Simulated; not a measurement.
# Sb4CaAs2, r2SCAN: a self-consistent calculation at fixed positions

Program: an electronic-structure code (development build), plane waves with its own PAW datasets. The cell is a known structure type with other elements put in, then strained and with its atoms displaced. It was generated, and needn't be a real material.

## Input

Lengths are in Å, energies in eV and positions fractional. Keys for the starting density, mixing and convergence are left out.

```yaml
crystal:
  lattice:
    - [4.828459, 0.159928, 0.026047]
    - [-2.275728, 3.767951, -0.007411]
    - [-2.320004, 1.214631, 8.351468]
  atoms:
    - { symbol: Sb, position: [0.433112, 0.46563, 0.340217] }
    - { symbol: Sb, position: [0.540198, 0.415195, 0.676144] }
    - { symbol: Sb, position: [0.164893, 0.878119, 0.418553] }
    - { symbol: Sb, position: [0.862968, 0.189137, 0.566143] }
    - { symbol: Ca, position: [0.029089, 0.017924, 0.991508] }
    - { symbol: As, position: [0.243024, 0.703647, 0.757272] }
    - { symbol: As, position: [0.747141, 0.240029, 0.260645] }
kpoints:
  mp_grid: { grid: [4, 5, 2], shift: [0.0, 0.5, 0.0] }
magnetization:
  spin_polarized: false
scf:
  occupations: { method: fermi_dirac }
  lower_state_search: "off"
hamiltonian:
  pseudopotentials: { kind: paw }
  xc: r2scan
basis:
  ecutwfc: 500
```

## Result

- Free energy: -37539.2428 eV per cell, -5362.7490 eV per atom (its zero depends on the PAW datasets)
- Energy extrapolated to zero smearing: -37539.1774 eV per cell
- Valence electrons: 100
- k-points at the start of the run: 22
- Spin: not polarised

Electrons near each atom are the smooth valence density's integral over a sphere (radii in Å: Sb 1.40, Ca 1.40, As 1.40). The spheres may overlap, only waves up to 11 Å⁻¹ are summed, and the values aren't ionic charges.

| Atom | Electrons |
|---|---|
| Sb 1 | 13.68 |
| Sb 2 | 13.36 |
| Sb 3 | 13.69 |
| Sb 4 | 13.50 |
| Ca 5 | 8.30 |
| As 6 | 14.26 |
| As 7 | 14.33 |

Long-wave Fourier components of the smooth valence density, as its integral over the cell times exp(-iG·r), in electrons:

| h k l | d, Å | Re | Im |
|---|---|---|---|
| 0 0 1 | 8.362 | -29.6 | 0.00 |
| 0 0 2 | 4.181 | -15.0 | 5.94 |
| 1 0 0 | 4.165 | -0.84 | -4.19 |
| 1 0 -1 | 3.983 | -4.19 | -1.01 |
| 1 -1 -1 | 3.908 | 7.18 | 4.44 |
| 0 1 0 | 3.796 | -3.93 | -11.2 |
| 1 -1 0 | 3.786 | -5.72 | -3.32 |
| 0 1 1 | 3.675 | -6.42 | 1.38 |
| 1 0 1 | 3.517 | 14.2 | -0.56 |
| 1 -1 -2 | 3.337 | 7.95 | -2.11 |
| 0 1 -1 | 3.272 | 16.4 | 10.9 |
| 1 0 -2 | 3.210 | 3.81 | 0.05 |
| 1 -1 1 | 3.121 | 1.46 | 0.09 |
| 0 1 2 | 3.053 | 8.90 | 2.59 |

This state isn't known to be the ground state.
